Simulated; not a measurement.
# NOFH, r2SCAN: a self-consistent calculation at fixed positions

Program: an electronic-structure code (development build), plane waves with its own PAW datasets. The system is an isolated atom, molecule or cluster in a periodic box.

## Input

Lengths are in Å, energies in eV and positions fractional. Keys for the starting density, mixing and convergence are left out.

```yaml
crystal:
  lattice:
    - [10.853594, 0.0, 0.0]
    - [0.0, 10.9192, 0.0]
    - [0.0, 0.0, 9.853613]
  atoms:
    - { symbol: "N", position: [0.469025519, 0.494183106, 0.535934219] }
    - { symbol: O, position: [0.412515373, 0.411997523, 0.460585081], spin: 1.0 }
    - { symbol: F, position: [0.587484627, 0.477705198, 0.539414919] }
    - { symbol: H, position: [0.462417442, 0.588002477, 0.484329665] }
kpoints:
  mp_grid: { grid: [1, 1, 1], shift: [0.0, 0.0, 0.0] }
magnetization:
  spin_polarized: true
scf:
  occupations: { method: gaussian, width: 0.0964 }
hamiltonian:
  pseudopotentials: { kind: paw }
  xc: r2scan
basis:
  ecutwfc: 500
```

## Result

- Free energy: -1773.3644 eV per cell, -443.3411 eV per atom (its zero depends on the PAW datasets)
- Energy extrapolated to zero smearing: -1773.3644 eV per cell
- Valence electrons: 19
- k-points at the start of the run: 1
- Spin: collinear
- Total spin moment of the cell: about 1.0 μB

Electrons near each atom are the smooth valence density's integral over a sphere (radii in Å: N 1.02, O 0.95, F 0.96, H 0.66). The spheres may overlap, only waves up to 11 Å⁻¹ are summed, and the values aren't ionic charges. The spin moments are the program's own, from other spheres that don't overlap.

| Atom | Electrons | Spin moment, μB |
|---|---|---|
| N 1 | 5.86 | 0.12 |
| O 2 | 5.75 | 0.35 |
| F 3 | 6.94 | 0.04 |
| H 4 | 0.75 | 0.04 |

Long-wave Fourier components of the smooth valence density, as its integral over the cell times exp(-iG·r), in electrons:

| h k l | d, Å | Re | Im |
|---|---|---|---|
| 0 1 0 | 10.919 | -17.4 | -3.93 |
| 1 0 0 | 10.854 | -16.4 | -0.66 |
| 0 0 1 | 9.854 | -17.8 | 1.22 |
| 1 1 0 | 7.698 | 14.0 | 3.39 |
| 1 -1 0 | 7.698 | 16.1 | -3.06 |
| 0 1 1 | 7.315 | 15.8 | 2.27 |
| 0 1 -1 | 7.315 | 16.8 | 5.07 |
| 1 0 1 | 7.295 | 14.0 | -0.56 |
| 1 0 -1 | 7.295 | 16.8 | 1.73 |
| 1 1 1 | 6.066 | -11.5 | -1.37 |
| 1 1 -1 | 6.066 | -14.8 | -4.93 |
| 1 -1 1 | 6.066 | -14.2 | 3.69 |
| 1 -1 -1 | 6.066 | -16.0 | 2.09 |
| 0 2 0 | 5.460 | 13.3 | 6.41 |

This state isn't known to be the ground state.
